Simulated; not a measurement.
# Au2TbIn, PBE: a self-consistent calculation at fixed positions

Program: an electronic-structure code (development build), plane waves with its own PAW datasets. The cell is a known structure type with other elements put in, then strained and with its atoms displaced. It was generated, and needn't be a real material.

## Input

Lengths are in Å, energies in eV and positions fractional. Keys for the starting density, mixing and convergence are left out.

```yaml
crystal:
  lattice:
    - [0.002032, 3.551784, 3.544548]
    - [3.555048, -0.000999, 3.547578]
    - [3.530623, 3.53039, 0.023426]
  atoms:
    - { symbol: Au, position: [0.270597, 0.228114, 0.222851] }
    - { symbol: Au, position: [0.756692, 0.674379, 0.770347] }
    - { symbol: Tb, position: [0.419403, 0.516595, 0.614528] }
    - { symbol: In, position: [0.989205, 0.004806, 0.027315] }
kpoints:
  mp_grid: { grid: [5, 5, 5], shift: [0.5, 0.0, 0.5] }
magnetization:
  spin_polarized: false
scf:
  occupations: { method: fermi_dirac }
  lower_state_search: "off"
hamiltonian:
  pseudopotentials: { kind: paw }
  xc: pbe
basis:
  ecutwfc: 420
```

## Result

- Free energy: -41836.6027 eV per cell, -10459.1507 eV per atom (its zero depends on the PAW datasets)
- Energy extrapolated to zero smearing: -41836.1790 eV per cell
- Valence electrons: 70
- k-points at the start of the run: 63
- Spin: not polarised

Electrons near each atom are the smooth valence density's integral over a sphere (radii in Å: Au 1.40, Tb 1.40, In 1.40). The spheres may overlap, only waves up to 11 Å⁻¹ are summed, and the values aren't ionic charges.

| Atom | Electrons |
|---|---|
| Au 1 | 17.94 |
| Au 2 | 17.92 |
| Tb 3 | 17.09 |
| In 4 | 11.46 |

Long-wave Fourier components of the smooth valence density, as the integral over the cell of the density times exp(-iG·r), in electrons:

| h k l | d, Å | Re | Im |
|---|---|---|---|
| 0 1 0 | 4.098 | -9.31 | -0.26 |
| 1 1 1 | 4.096 | -2.30 | 3.63 |
| 1 0 0 | 4.093 | -4.21 | -6.14 |
| 0 0 1 | 4.060 | 2.99 | 7.81 |
| 0 1 1 | 3.542 | -7.93 | -20.0 |
| 1 0 1 | 3.542 | -5.16 | -1.97 |
| 1 1 0 | 3.534 | -4.85 | -0.26 |
| 1 -1 0 | 2.512 | 32.3 | -1.05 |
| 1 2 1 | 2.511 | 31.5 | 4.79 |
| 2 1 1 | 2.509 | 35.2 | 4.47 |
| 1 1 2 | 2.496 | 29.6 | -5.34 |
| 0 1 -1 | 2.494 | 31.9 | 11.8 |
| 1 0 -1 | 2.492 | 28.2 | 8.72 |
| 0 2 1 | 2.142 | 2.33 | 7.40 |

This state isn't known to be the ground state. Spin polarisation was switched off, and a magnetic state may lie much lower.
